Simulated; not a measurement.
# HfSi2Te2, r2SCAN: a self-consistent calculation at fixed positions

Program: an electronic-structure code (development build), plane waves with its own PAW datasets. The cell is a crystal's, with a point defect. It was generated, and needn't be a real material.

## Input

Lengths are in Å, energies in eV and positions fractional. Keys for the starting density, mixing and convergence are left out.

```yaml
crystal:
  lattice:
    - [3.598316, 0.011332, -0.028016]
    - [0.011332, 3.805721, -0.071867]
    - [-0.074277, -0.190536, 9.483111]
  atoms:
    - { symbol: Hf, position: [0.470788, 0.996435, 0.799789] }
    - { symbol: Si, position: [0.970101, 0.001128, 0.999891] }
    - { symbol: Si, position: [0.477781, 0.492845, 0.00236] }
    - { symbol: Te, position: [0.955919, 0.473175, 0.640231] }
    - { symbol: Te, position: [0.525133, 0.010341, 0.342922] }
kpoints:
  mp_grid: { grid: [5, 5, 2], shift: [0.5, 0.5, 0.5] }
magnetization:
  spin_polarized: false
scf:
  occupations: { method: fermi_dirac, width: 0.0665 }
  lower_state_search: "off"
hamiltonian:
  pseudopotentials: { kind: paw }
  xc: r2scan
basis:
  ecutwfc: 500
```

## Result

- Free energy: -31000.3405 eV per cell, -6200.0681 eV per atom (its zero depends on the PAW datasets)
- Energy extrapolated to zero smearing: -31000.3029 eV per cell
- Valence electrons: 66
- k-points at the start of the run: 25
- Spin: not polarised

Electrons near each atom are the smooth valence density's integral over a sphere (radii in Å: Hf 1.40, Si 1.40, Te 1.40). The spheres may overlap, only waves up to 11 Å⁻¹ are summed, and the values aren't ionic charges.

| Atom | Electrons |
|---|---|
| Hf 1 | 24.04 |
| Si 2 | 3.37 |
| Si 3 | 3.27 |
| Te 4 | 14.16 |
| Te 5 | 13.79 |

Long-wave Fourier components of the smooth valence density, as its integral over the cell times exp(-iG·r), in electrons:

| h k l | d, Å | Re | Im |
|---|---|---|---|
| 0 0 1 | 9.477 | -3.17 | 22.5 |
| 0 0 2 | 4.739 | -20.1 | 11.9 |
| 0 1 0 | 3.804 | 19.8 | -2.28 |
| 1 0 0 | 3.598 | -19.1 | 1.23 |
| 0 1 -1 | 3.578 | 6.46 | 0.32 |
| 0 1 1 | 3.483 | 7.21 | 2.83 |
| 1 0 -1 | 3.381 | -8.81 | -2.41 |
| 1 0 1 | 3.347 | -4.02 | -4.93 |
| 0 0 3 | 3.159 | 5.88 | -7.49 |
| 0 1 -2 | 3.024 | -14.7 | -27.9 |
| 0 1 2 | 2.911 | -16.7 | 27.4 |
| 1 0 -2 | 2.887 | 12.3 | 28.0 |
| 1 0 2 | 2.844 | 18.0 | -24.7 |
| 1 1 0 | 2.621 | -29.6 | -4.68 |

This state isn't known to be the ground state.
